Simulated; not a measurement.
# NaCoH3, PBE with spin-orbit coupling: a self-consistent calculation at fixed positions

Program: an electronic-structure code (development build), plane waves with its own PAW datasets. The cell is a known structure type with other elements put in, then strained and with its atoms displaced. It was generated, and needn't be a real material.

## Input

Lengths are in Å, energies in eV and positions fractional. Keys for the starting density, mixing and convergence are left out.

```yaml
crystal:
  lattice:
    - [3.225069, 0.032507, -0.009762]
    - [0.032507, 3.210787, -0.014161]
    - [-0.009762, -0.014161, 3.228183]
  atoms:
    - { symbol: Na, position: [0.494405, 0.490457, 0.512362] }
    - { symbol: Co, position: [0.009674, 0.989982, 0.006566], spin: 3, spin_axis: [-0.00302, -0.00439, 0.99999] }
    - { symbol: H, position: [0.996559, 0.99915, 0.511915] }
    - { symbol: H, position: [0.496366, 0.995811, 0.001125] }
    - { symbol: H, position: [0.997294, 0.510775, 0.004649] }
kpoints:
  mp_grid: { grid: [6, 6, 6], shift: [0.5, 0.0, 0.5] }
magnetization:
  noncollinear: true
  spin_orbit: true
scf:
  occupations: { method: fermi_dirac }
hamiltonian:
  pseudopotentials: { kind: paw_fr }
  xc: pbe
basis:
  ecutwfc: 420
```

## Result

- Free energy: -6660.5820 eV per cell, -1332.1164 eV per atom (its zero depends on the PAW datasets)
- Energy extrapolated to zero smearing: -6660.5621 eV per cell
- Valence electrons: 29
- k-points at the start of the run: 216
- Spin: spinor wavefunctions
- Total spin moment of the cell: about (0.0, 0.0, 0.3) μB

Electrons near each atom are the smooth valence density's integral over a sphere (radii in Å: Na 1.40, Co 1.39, H 0.66). The spheres may overlap, only waves up to 11 Å⁻¹ are summed, and the values aren't ionic charges. The spin moments are the program's own, under a smooth weight round each atom that overlaps its neighbours', so an atom can show some of a neighbour's spin and they needn't add up to the total.

| Atom | Electrons | Spin moment (x, y, z), μB |
|---|---|---|
| Na 1 | 8.67 | 0.00, 0.00, 0.00 |
| Co 2 | 17.41 | 0.00, 0.00, 0.33 |
| H 3 | 0.75 | 0.00, 0.00, 0.10 |
| H 4 | 0.75 | 0.00, 0.00, 0.10 |
| H 5 | 0.76 | 0.00, 0.00, 0.08 |

Long-wave Fourier components of the smooth valence density, as its integral over the cell times exp(-iG·r), in electrons:

| h k l | d, Å | Re | Im |
|---|---|---|---|
| 0 0 1 | 3.228 | 6.93 | 0.03 |
| 1 0 0 | 3.224 | 6.89 | -1.04 |
| 0 1 0 | 3.210 | 6.89 | 0.50 |
| 1 1 0 | 2.298 | 15.9 | 0.60 |
| 1 0 -1 | 2.288 | 15.9 | 0.39 |
| 0 1 -1 | 2.286 | 15.8 | 1.91 |
| 1 0 1 | 2.275 | 15.8 | -1.32 |
| 0 1 1 | 2.266 | 15.8 | 0.24 |
| 1 -1 0 | 2.252 | 15.7 | -1.50 |
| 1 1 -1 | 1.882 | 2.83 | -0.53 |
| 1 1 1 | 1.863 | 2.73 | -0.40 |
| 1 -1 1 | 1.849 | 2.62 | -0.96 |
| 1 -1 -1 | 1.845 | 2.69 | -1.10 |
| 0 0 2 | 1.614 | 12.9 | -1.38 |

This state isn't known to be the ground state.
